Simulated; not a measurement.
# Zn2Sc2, PBE: a self-consistent calculation at fixed positions

Program: an electronic-structure code (development build), plane waves with its own PAW datasets. The cell is strained, with displaced atoms. It was generated, and needn't be a real material.

## Input

Lengths are in Å, energies in eV and positions fractional. Keys for the starting density, mixing and convergence are left out.

```yaml
crystal:
  lattice:
    - [3.547037, 0.196969, -3.411136]
    - [0.141104, 3.346467, -0.055865]
    - [3.479496, 0.085239, 3.343595]
  atoms:
    - { symbol: Zn, position: [0.996923, 0.507398, 0.535005] }
    - { symbol: Zn, position: [0.536353, 0.44635, 0.009426] }
    - { symbol: Sc, position: [0.050679, 0.023276, 0.996244] }
    - { symbol: Sc, position: [0.503948, 0.957014, 0.553698] }
kpoints:
  mp_grid: { grid: [4, 5, 4], shift: [0.5, 0.5, 0.5] }
magnetization:
  spin_polarized: false
scf:
  occupations: { method: fermi_dirac }
  lower_state_search: "off"
hamiltonian:
  pseudopotentials: { kind: paw }
  xc: pbe
basis:
  ecutwfc: 420
```

## Result

- Free energy: -10910.7836 eV per cell, -2727.6959 eV per atom (its zero depends on the PAW datasets)
- Energy extrapolated to zero smearing: -10910.7199 eV per cell
- Valence electrons: 46
- k-points at the start of the run: 40
- Spin: not polarised

Electrons near each atom are the smooth valence density's integral over a sphere (radii in Å: Zn 1.40, Sc 1.40). The spheres may overlap, only waves up to 11 Å⁻¹ are summed, and the values aren't ionic charges.

| Atom | Electrons |
|---|---|
| Zn 1 | 11.29 |
| Zn 2 | 11.30 |
| Sc 3 | 9.48 |
| Sc 4 | 9.49 |

Long-wave Fourier components of the smooth valence density, as its integral over the cell times exp(-iG·r), in electrons:

| h k l | d, Å | Re | Im |
|---|---|---|---|
| 1 0 0 | 4.905 | -0.17 | 0.06 |
| 0 0 1 | 4.820 | 0.72 | 4.71 |
| 1 0 1 | 3.504 | -4.34 | -0.17 |
| 1 0 -1 | 3.376 | -4.58 | -0.82 |
| 0 1 0 | 3.337 | -4.02 | -1.72 |
| 1 1 0 | 2.868 | -0.51 | -3.03 |
| 0 1 1 | 2.787 | 0.00 | -4.67 |
| 0 1 -1 | 2.702 | 1.43 | -5.91 |
| 1 -1 0 | 2.661 | -1.04 | -4.03 |
| 1 1 1 | 2.521 | 25.0 | -4.24 |
| 2 0 0 | 2.453 | 23.4 | -6.31 |
| 1 1 -1 | 2.412 | 23.2 | 3.04 |
| 0 0 2 | 2.410 | 22.9 | -6.91 |
| 1 -1 -1 | 2.336 | 22.8 | -2.20 |

This state isn't known to be the ground state.
